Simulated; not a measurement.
# Ti4Re2Si4, PBE: a self-consistent calculation at fixed positions

Program: an electronic-structure code (development build), plane waves with its own PAW datasets. The cell is a known structure type with other elements put in, at an estimated volume. It was generated, and needn't be a real material.

## Input

Lengths are in Å, energies in eV and positions fractional. Keys for the starting density, mixing and convergence are left out.

```yaml
crystal:
  lattice:
    - [6.57353, 0.0, 0.0]
    - [0.0, 6.57353, 0.0]
    - [0.0, 0.0, 3.554254]
  atoms:
    - { symbol: Ti, position: [0.18, 0.68, 0.5] }
    - { symbol: Ti, position: [0.32, 0.18, 0.5] }
    - { symbol: Ti, position: [0.82, 0.32, 0.5] }
    - { symbol: Ti, position: [0.68, 0.82, 0.5] }
    - { symbol: Re, position: [0.0, 0.0, 0.0] }
    - { symbol: Re, position: [0.5, 0.5, 0.0] }
    - { symbol: Si, position: [0.389, 0.889, 0.0] }
    - { symbol: Si, position: [0.111, 0.389, 0.0] }
    - { symbol: Si, position: [0.611, 0.111, 0.0] }
    - { symbol: Si, position: [0.889, 0.611, 0.0] }
kpoints:
  mp_grid: { grid: [3, 3, 5], shift: [0.0, 0.0, 0.5] }
magnetization:
  spin_polarized: false
scf:
  occupations: { method: cold, width: 0.1161 }
  lower_state_search: "off"
hamiltonian:
  pseudopotentials: { kind: paw }
  xc: pbe
basis:
  ecutwfc: 420
```

## Result

- Free energy: -34283.3895 eV per cell, -3428.3390 eV per atom (its zero depends on the PAW datasets)
- Energy extrapolated to zero smearing: -34283.3878 eV per cell
- Valence electrons: 94
- k-points at the start of the run: 9
- Spin: not polarised

Electrons near each atom are the smooth valence density's integral over a sphere (radii in Å: Ti 1.40, Re 1.40, Si 1.40). The spheres may overlap, only waves up to 11 Å⁻¹ are summed, and the values aren't ionic charges.

| Atom | Electrons |
|---|---|
| Ti 1 | 10.99 |
| Ti 2 | 10.99 |
| Ti 3 | 10.99 |
| Ti 4 | 10.99 |
| Re 5 | 13.49 |
| Re 6 | 13.49 |
| Si 7 | 4.00 |
| Si 8 | 4.00 |
| Si 9 | 4.00 |
| Si 10 | 4.00 |

Long-wave Fourier components of the smooth valence density, as its integral over the cell times exp(-iG·r), in electrons:

| h k l | d, Å | Re | Im |
|---|---|---|---|
| 1 1 0 | 4.648 | 10.5 | 0.00 |
| 1 -1 0 | 4.648 | 10.5 | 0.00 |
| 0 0 1 | 3.554 | -7.24 | 0.00 |
| 0 2 0 | 3.287 | -0.82 | 0.00 |
| 2 0 0 | 3.287 | -0.82 | 0.00 |
| 1 2 0 | 2.940 | -17.4 | 0.00 |
| 1 -2 0 | 2.940 | 17.4 | 0.00 |
| 2 1 0 | 2.940 | 17.4 | 0.00 |
| 2 -1 0 | 2.940 | -17.4 | 0.00 |
| 1 1 1 | 2.823 | 18.1 | 0.00 |
| 1 1 -1 | 2.823 | 18.1 | 0.00 |
| 1 -1 1 | 2.823 | 18.1 | 0.00 |
| 1 -1 -1 | 2.823 | 18.1 | 0.00 |
| 0 2 1 | 2.413 | 27.9 | 0.00 |

This state isn't known to be the ground state.
